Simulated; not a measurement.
# Zr2Ge2Te8Si, a composed functional: a self-consistent calculation at fixed positions

Program: an electronic-structure code (development build), plane waves with its own PAW datasets. The cell is a crystal's, with a point defect. It was generated, and needn't be a real material.

## Input

Lengths are in Å, energies in eV and positions fractional. Keys for the starting density, mixing and convergence are left out.

```yaml
crystal:
  lattice:
    - [4.185537, 0.018532, 0.096315]
    - [2.055676, -7.909552, 0.077446]
    - [-0.266133, 0.040434, -11.522366]
  atoms:
    - { symbol: Zr, position: [0.371379, 0.315531, 0.23423] }
    - { symbol: Zr, position: [0.68401, 0.683204, 0.72736] }
    - { symbol: Ge, position: [0.248424, 0.535656, 0.044141] }
    - { symbol: Ge, position: [0.778712, 0.47197, 0.54759] }
    - { symbol: Te, position: [0.994553, 0.026916, 0.243331] }
    - { symbol: Te, position: [0.974088, 0.974814, 0.763462] }
    - { symbol: Te, position: [0.888112, 0.195157, 0.034533] }
    - { symbol: Te, position: [0.102061, 0.77712, 0.546463] }
    - { symbol: Te, position: [0.639616, 0.554783, 0.312828] }
    - { symbol: Te, position: [0.247516, 0.44288, 0.802962] }
    - { symbol: Te, position: [0.37699, 0.238048, 0.497731] }
    - { symbol: Te, position: [0.657606, 0.76181, 0.998367] }
    - { symbol: Si, position: [0.689117, 0.822108, 0.37203] }
kpoints:
  mp_grid: { grid: [5, 3, 2], shift: [0.5, 0.0, 0.0] }
magnetization:
  spin_polarized: false
scf:
  occupations: { method: gaussian, width: 0.0689 }
  lower_state_search: "off"
hamiltonian:
  pseudopotentials: { kind: paw }
  xc: { exchange: r2scan, correlation: pbe }
basis:
  ecutwfc: 500
```

## Result

- Free energy: -73590.0138 eV per cell, -5660.7703 eV per atom (its zero depends on the PAW datasets)
- Energy extrapolated to zero smearing: -73590.0097 eV per cell
- Valence electrons: 184
- k-points at the start of the run: 16
- Spin: not polarised

Electrons near each atom are the smooth valence density's integral over a sphere (radii in Å: Zr 1.40, Ge 1.40, Te 1.40, Si 1.40). The spheres may overlap, only waves up to 11 Å⁻¹ are summed, and the values aren't ionic charges.

| Atom | Electrons |
|---|---|
| Zr 1 | 9.89 |
| Zr 2 | 9.91 |
| Ge 3 | 12.70 |
| Ge 4 | 12.77 |
| Te 5 | 14.09 |
| Te 6 | 14.04 |
| Te 7 | 14.03 |
| Te 8 | 14.19 |
| Te 9 | 14.36 |
| Te 10 | 14.13 |
| Te 11 | 14.03 |
| Te 12 | 14.05 |
| Si 13 | 3.28 |

Long-wave Fourier components of the smooth valence density, as its integral over the cell times exp(-iG·r), in electrons:

| h k l | d, Å | Re | Im |
|---|---|---|---|
| 0 0 1 | 11.513 | -1.55 | -0.97 |
| 0 1 0 | 7.918 | -21.6 | 3.78 |
| 0 1 -1 | 6.547 | 21.6 | 1.22 |
| 0 1 1 | 6.501 | -13.3 | -2.49 |
| 0 0 2 | 5.756 | 5.73 | -8.60 |
| 0 1 -2 | 4.673 | -11.9 | 3.18 |
| 0 1 2 | 4.640 | -12.0 | -1.38 |
| 1 0 0 | 4.053 | 12.0 | 4.76 |
| 1 1 0 | 4.034 | 13.8 | 7.66 |
| 0 2 0 | 3.959 | 5.80 | -3.00 |
| 1 0 -1 | 3.875 | 1.07 | -10.0 |
| 1 1 -1 | 3.864 | 12.3 | 13.1 |
| 0 0 3 | 3.838 | 1.19 | -0.51 |
| 1 0 1 | 3.773 | 7.79 | 11.2 |

This state isn't known to be the ground state.
